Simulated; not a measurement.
# MgAu, RPBE: a self-consistent calculation at fixed positions

Program: an electronic-structure code (development build), plane waves with its own PAW datasets. The cell is a known structure type with other elements put in, at an estimated volume, with no exact symmetry. It was generated, and needn't be a real material.

## Input

Lengths are in Å, energies in eV and positions fractional. Keys for the starting density, mixing and convergence are left out.

```yaml
crystal:
  lattice:
    - [-0.00427719, 2.41099339, 2.41510821]
    - [2.42899975, -0.0042076, 2.41503862]
    - [2.43709222, 2.41901527, -0.01229907]
  atoms:
    - { symbol: Mg, position: [0.050519, 0.979737, 0.961302] }
    - { symbol: Au, position: [0.490008, 0.494205, 0.494843] }
kpoints:
  mp_grid: { grid: [6, 6, 6], shift: [0.5, 0.5, 0.0] }
magnetization:
  spin_polarized: false
scf:
  occupations: { method: fermi_dirac }
  lower_state_search: "off"
hamiltonian:
  pseudopotentials: { kind: paw }
  xc: rpbe
basis:
  ecutwfc: 420
```

## Result

- Free energy: -15088.7474 eV per cell, -7544.3737 eV per atom (its zero depends on the PAW datasets)
- Energy extrapolated to zero smearing: -15088.7356 eV per cell
- Valence electrons: 29
- k-points at the start of the run: 108
- Spin: not polarised

Electrons near each atom are the smooth valence density's integral over a sphere (radii in Å: Mg 1.40, Au 1.40). The spheres may overlap, only waves up to 11 Å⁻¹ are summed, and the values aren't ionic charges.

| Atom | Electrons |
|---|---|
| Mg 1 | 10.06 |
| Au 2 | 18.29 |

Long-wave Fourier components of the smooth valence density, as its integral over the cell times exp(-iG·r), in electrons:

| h k l | d, Å | Re | Im |
|---|---|---|---|
| 0 0 1 | 2.811 | -4.33 | 1.33 |
| 1 0 0 | 2.798 | -4.42 | -2.88 |
| 0 1 0 | 2.798 | -4.14 | 0.48 |
| 1 1 1 | 2.792 | -3.99 | -1.08 |
| 0 1 1 | 2.435 | 15.3 | 2.96 |
| 1 1 0 | 2.421 | 15.5 | -0.28 |
| 1 0 1 | 2.417 | 15.6 | 0.41 |
| 1 0 -1 | 1.721 | 9.64 | -2.58 |
| 1 1 2 | 1.717 | 10.1 | 2.36 |
| 0 1 -1 | 1.715 | 10.3 | -0.57 |
| 1 -1 0 | 1.714 | 9.86 | -2.07 |
| 1 2 1 | 1.713 | 10.2 | 1.79 |
| 2 1 1 | 1.706 | 10.0 | -0.34 |
| 0 1 2 | 1.470 | 0.15 | 2.21 |

This state isn't known to be the ground state.
